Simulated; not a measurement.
# CoHf7O16, r2SCAN +U: a self-consistent calculation at fixed positions

Program: an electronic-structure code (development build), plane waves with its own PAW datasets. The cell is a crystal's, with a point defect. It was generated, and needn't be a real material.

## Input

Lengths are in Å, energies in eV and positions fractional. Keys for the starting density, mixing and convergence are left out.

```yaml
crystal:
  lattice:
    - [0.0, 5.1389348, 5.1389348]
    - [5.1389348, 0.0, 5.1389348]
    - [5.1389348, 5.1389348, 0.0]
  atoms:
    - { symbol: Co, position: [0.0, 0.0, 0.0], spin: 3.0 }
    - { symbol: Hf, position: [0.0, 0.0, 0.5] }
    - { symbol: Hf, position: [0.0, 0.5, 0.0] }
    - { symbol: Hf, position: [0.0, 0.5, 0.5] }
    - { symbol: Hf, position: [0.5, 0.0, 0.0] }
    - { symbol: Hf, position: [0.5, 0.0, 0.5] }
    - { symbol: Hf, position: [0.5, 0.5, 0.0] }
    - { symbol: Hf, position: [0.5, 0.5, 0.5] }
    - { symbol: O, position: [0.125, 0.125, 0.125] }
    - { symbol: O, position: [0.125, 0.125, 0.625] }
    - { symbol: O, position: [0.125, 0.625, 0.125] }
    - { symbol: O, position: [0.125, 0.625, 0.625] }
    - { symbol: O, position: [0.625, 0.125, 0.125] }
    - { symbol: O, position: [0.625, 0.125, 0.625] }
    - { symbol: O, position: [0.625, 0.625, 0.125] }
    - { symbol: O, position: [0.625, 0.625, 0.625] }
    - { symbol: O, position: [0.375, 0.375, 0.375] }
    - { symbol: O, position: [0.375, 0.375, 0.875] }
    - { symbol: O, position: [0.375, 0.875, 0.375] }
    - { symbol: O, position: [0.375, 0.875, 0.875] }
    - { symbol: O, position: [0.875, 0.375, 0.375] }
    - { symbol: O, position: [0.875, 0.375, 0.875] }
    - { symbol: O, position: [0.875, 0.875, 0.375] }
    - { symbol: O, position: [0.875, 0.875, 0.875] }
kpoints:
  mp_grid: { grid: [3, 3, 3], shift: [0.0, 0.0, 0.0] }
magnetization:
  spin_polarized: true
scf:
  occupations: { method: gaussian, width: 0.0272 }
hamiltonian:
  pseudopotentials: { kind: paw }
  xc: r2scan
  hubbard:
    projectors: all-electron-ortho-atomic
    sites: [{ species: Co, l: d, u_eff: 4.15 }]
basis:
  ecutwfc: 500
total_charge: -2
```

## Result

- Free energy: -124367.3618 eV per cell, -5181.9734 eV per atom (its zero depends on the PAW datasets)
- Energy extrapolated to zero smearing: -124367.3618 eV per cell
- Valence electrons: 297
- k-points at the start of the run: 4
- Spin: collinear

Electrons near each atom are the smooth valence density's integral over a sphere (radii in Å: Co 1.39, Hf 1.40, O 0.95). The spheres may overlap, only waves up to 11 Å⁻¹ are summed, and the values aren't ionic charges. The spin moments are the program's own, from other spheres that don't overlap.

| Atom | Electrons | Spin moment, μB |
|---|---|---|
| Co 1 | 16.12 | 2.70 |
| Hf 2 | 24.02 | 0.00 |
| Hf 3 | 24.02 | 0.00 |
| Hf 4 | 24.02 | 0.00 |
| Hf 5 | 24.02 | 0.00 |
| Hf 6 | 24.02 | 0.00 |
| Hf 7 | 24.02 | 0.00 |
| Hf 8 | 23.99 | 0.00 |
| O 9 | 5.80 | 0.02 |
| O 10 | 5.80 | 0.02 |
| O 11 | 5.80 | 0.02 |
| O 12 | 5.85 | 0.00 |
| O 13 | 5.80 | 0.02 |
| O 14 | 5.85 | 0.00 |
| O 15 | 5.85 | 0.00 |
| O 16 | 5.85 | 0.00 |
| O 17 | 5.85 | 0.00 |
| O 18 | 5.85 | 0.00 |
| O 19 | 5.85 | 0.00 |
| O 20 | 5.80 | 0.02 |
| O 21 | 5.85 | 0.00 |
| O 22 | 5.80 | 0.02 |
| O 23 | 5.80 | 0.02 |
| O 24 | 5.80 | 0.02 |

Eigenvalues of the Hubbard occupation matrices (spin up; spin down):

- Co 1 3d: 1.00 1.00 1.00 1.00 1.00; 0.08 0.08 0.08 1.00 1.00

Long-wave Fourier components of the smooth valence density, as its integral over the cell times exp(-iG·r), in electrons:

| h k l | d, Å | Re | Im |
|---|---|---|---|
| 0 0 1 | 5.934 | -7.29 | 0.00 |
| 0 1 0 | 5.934 | -7.29 | 0.00 |
| 1 0 0 | 5.934 | -7.29 | 0.00 |
| 1 1 1 | 5.934 | -7.29 | 0.00 |
| 0 1 1 | 5.139 | -7.03 | 0.00 |
| 1 0 1 | 5.139 | -7.03 | 0.00 |
| 1 1 0 | 5.139 | -7.03 | 0.00 |
| 1 2 1 | 3.634 | -5.74 | 0.00 |
| 2 1 1 | 3.634 | -5.74 | 0.00 |
| 0 1 -1 | 3.634 | -5.74 | 0.00 |
| 1 0 -1 | 3.634 | -5.74 | 0.00 |
| 1 1 2 | 3.634 | -5.74 | 0.00 |
| 1 -1 0 | 3.634 | -5.74 | 0.00 |
| 0 1 2 | 3.099 | -5.11 | 0.00 |

This state isn't known to be the ground state.
